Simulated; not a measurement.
# Cl6CoReSr2, r2SCAN +U: a self-consistent calculation at fixed positions

Program: an electronic-structure code (development build), plane waves with its own PAW datasets. The cell is a known structure type with other elements put in, at an estimated volume. It was generated, and needn't be a real material.

## Input

Lengths are in Å, energies in eV and positions fractional. Keys for the starting density, mixing and convergence are left out.

```yaml
crystal:
  lattice:
    - [0.0, 6.891783, 0.0]
    - [6.891783, 0.0, 0.0]
    - [3.445891, 3.445891, -4.925374]
  atoms:
    - { symbol: Cl, position: [0.2282, 0.2897, 0.0] }
    - { symbol: Cl, position: [0.2897, 0.7718, 0.0] }
    - { symbol: Cl, position: [0.7718, 0.7103, 0.0] }
    - { symbol: Cl, position: [0.7103, 0.2282, 0.0] }
    - { symbol: Co, position: [0.0, 0.0, 0.0], spin: 3.0 }
    - { symbol: Re, position: [0.5, 0.5, 0.0], spin: 2.0 }
    - { symbol: Sr, position: [0.75, 0.25, 0.5] }
    - { symbol: Sr, position: [0.25, 0.75, 0.5] }
    - { symbol: Cl, position: [0.2575, 0.2575, 0.485] }
    - { symbol: Cl, position: [0.7425, 0.7425, 0.515] }
kpoints:
  mp_grid: { grid: [3, 3, 4], shift: [0.5, 0.5, 0.0] }
magnetization:
  spin_polarized: true
scf:
  occupations: { method: fermi_dirac }
hamiltonian:
  pseudopotentials: { kind: paw }
  xc: r2scan
  hubbard:
    projectors: all-electron-ortho-atomic
    sites:
      - { species: Co, l: d, u_eff: 6.19 }
      - { species: Re, l: d, u_eff: 2.15 }
    double_counting: amf
basis:
  ecutwfc: 500
```

## Result

- Free energy: -29640.4214 eV per cell, -2964.0421 eV per atom (its zero depends on the PAW datasets)
- Energy extrapolated to zero smearing: -29640.4197 eV per cell
- Valence electrons: 94
- k-points at the start of the run: 19
- Spin: collinear, with every site's spin moment under 0.01 μB

Electrons near each atom are the smooth valence density's integral over a sphere (radii in Å: Cl 1.28, Co 1.39, Re 1.40, Sr 1.40). The spheres may overlap, only waves up to 11 Å⁻¹ are summed, and the values aren't ionic charges.

| Atom | Electrons |
|---|---|
| Cl 1 | 6.36 |
| Cl 2 | 6.36 |
| Cl 3 | 6.36 |
| Cl 4 | 6.36 |
| Co 5 | 16.13 |
| Re 6 | 14.02 |
| Sr 7 | 7.86 |
| Sr 8 | 7.86 |
| Cl 9 | 6.34 |
| Cl 10 | 6.34 |

Long-wave Fourier components of the smooth valence density, as its integral over the cell times exp(-iG·r), in electrons:

| h k l | d, Å | Re | Im |
|---|---|---|---|
| 0 1 0 | 5.647 | 1.03 | 0.00 |
| 0 1 1 | 5.647 | 1.03 | 0.00 |
| 1 0 0 | 5.647 | 1.03 | 0.00 |
| 1 0 1 | 5.647 | 1.03 | 0.00 |
| 0 0 1 | 4.925 | 24.2 | 0.00 |
| 1 -1 0 | 4.873 | 23.3 | 0.00 |
| 1 1 1 | 4.873 | 23.3 | 0.00 |
| 1 -1 1 | 3.464 | 24.6 | 0.00 |
| 1 -1 -1 | 3.464 | 24.6 | 0.00 |
| 1 1 0 | 3.464 | 24.6 | 0.00 |
| 1 1 2 | 3.464 | 24.6 | 0.00 |
| 0 2 1 | 3.446 | 26.4 | 0.00 |
| 2 0 1 | 3.446 | 26.4 | 0.00 |
| 0 1 2 | 2.964 | 4.48 | 0.00 |

This state isn't known to be the ground state.
